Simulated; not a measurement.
# La2S2O2Ag, r2SCAN: a self-consistent calculation at fixed positions

Program: an electronic-structure code (development build), plane waves with its own PAW datasets. The cell is a crystal's, with a point defect. It was generated, and needn't be a real material.

## Input

Lengths are in Å, energies in eV and positions fractional. Keys for the starting density, mixing and convergence are left out.

```yaml
crystal:
  lattice:
    - [3.972753, -0.052145, -0.090161]
    - [-0.052145, 4.13943, 0.046167]
    - [-0.200917, 0.102879, 8.94589]
  atoms:
    - { symbol: La, position: [0.257452, 0.251006, 0.129375] }
    - { symbol: La, position: [0.740261, 0.744621, 0.863087] }
    - { symbol: S, position: [0.258174, 0.269605, 0.697542] }
    - { symbol: S, position: [0.742143, 0.739524, 0.290064] }
    - { symbol: O, position: [0.746897, 0.249598, 0.00045] }
    - { symbol: O, position: [0.227353, 0.770122, 0.004537] }
    - { symbol: Ag, position: [0.259963, 0.751594, 0.505063] }
kpoints:
  mp_grid: { grid: [5, 4, 2], shift: [0.0, 0.0, 0.5] }
magnetization:
  spin_polarized: false
scf:
  occupations: { method: fermi_dirac }
  lower_state_search: "off"
hamiltonian:
  pseudopotentials: { kind: paw }
  xc: r2scan
basis:
  ecutwfc: 500
```

## Result

- Free energy: -23093.0871 eV per cell, -3299.0124 eV per atom (its zero depends on the PAW datasets)
- Energy extrapolated to zero smearing: -23093.0152 eV per cell
- Valence electrons: 65
- k-points at the start of the run: 20
- Spin: not polarised

Electrons near each atom are the smooth valence density's integral over a sphere (radii in Å: La 1.40, S 1.32, O 0.95, Ag 1.40). The spheres may overlap, only waves up to 11 Å⁻¹ are summed, and the values aren't ionic charges.

| Atom | Electrons |
|---|---|
| La 1 | 8.31 |
| La 2 | 8.25 |
| S 3 | 5.23 |
| S 4 | 5.20 |
| O 5 | 5.77 |
| O 6 | 5.76 |
| Ag 7 | 17.86 |

Long-wave Fourier components of the smooth valence density, as its integral over the cell times exp(-iG·r), in electrons:

| h k l | d, Å | Re | Im |
|---|---|---|---|
| 0 0 1 | 8.937 | 3.39 | 0.55 |
| 0 0 2 | 4.469 | 18.0 | -1.97 |
| 0 1 0 | 4.138 | -0.19 | 14.9 |
| 1 0 0 | 3.969 | -1.32 | -14.7 |
| 0 1 1 | 3.786 | -1.01 | -14.8 |
| 0 1 -1 | 3.724 | 2.14 | -14.0 |
| 1 0 -1 | 3.689 | 2.09 | 14.5 |
| 1 0 1 | 3.569 | 0.42 | 14.0 |
| 0 1 2 | 3.070 | -9.11 | 12.1 |
| 1 0 -2 | 3.036 | 12.3 | -13.2 |
| 0 1 -2 | 3.004 | 11.1 | 12.0 |
| 0 0 3 | 2.979 | -5.98 | 0.77 |
| 1 0 2 | 2.904 | -11.3 | -12.8 |
| 1 -1 0 | 2.901 | -8.68 | -0.52 |

This state isn't known to be the ground state.
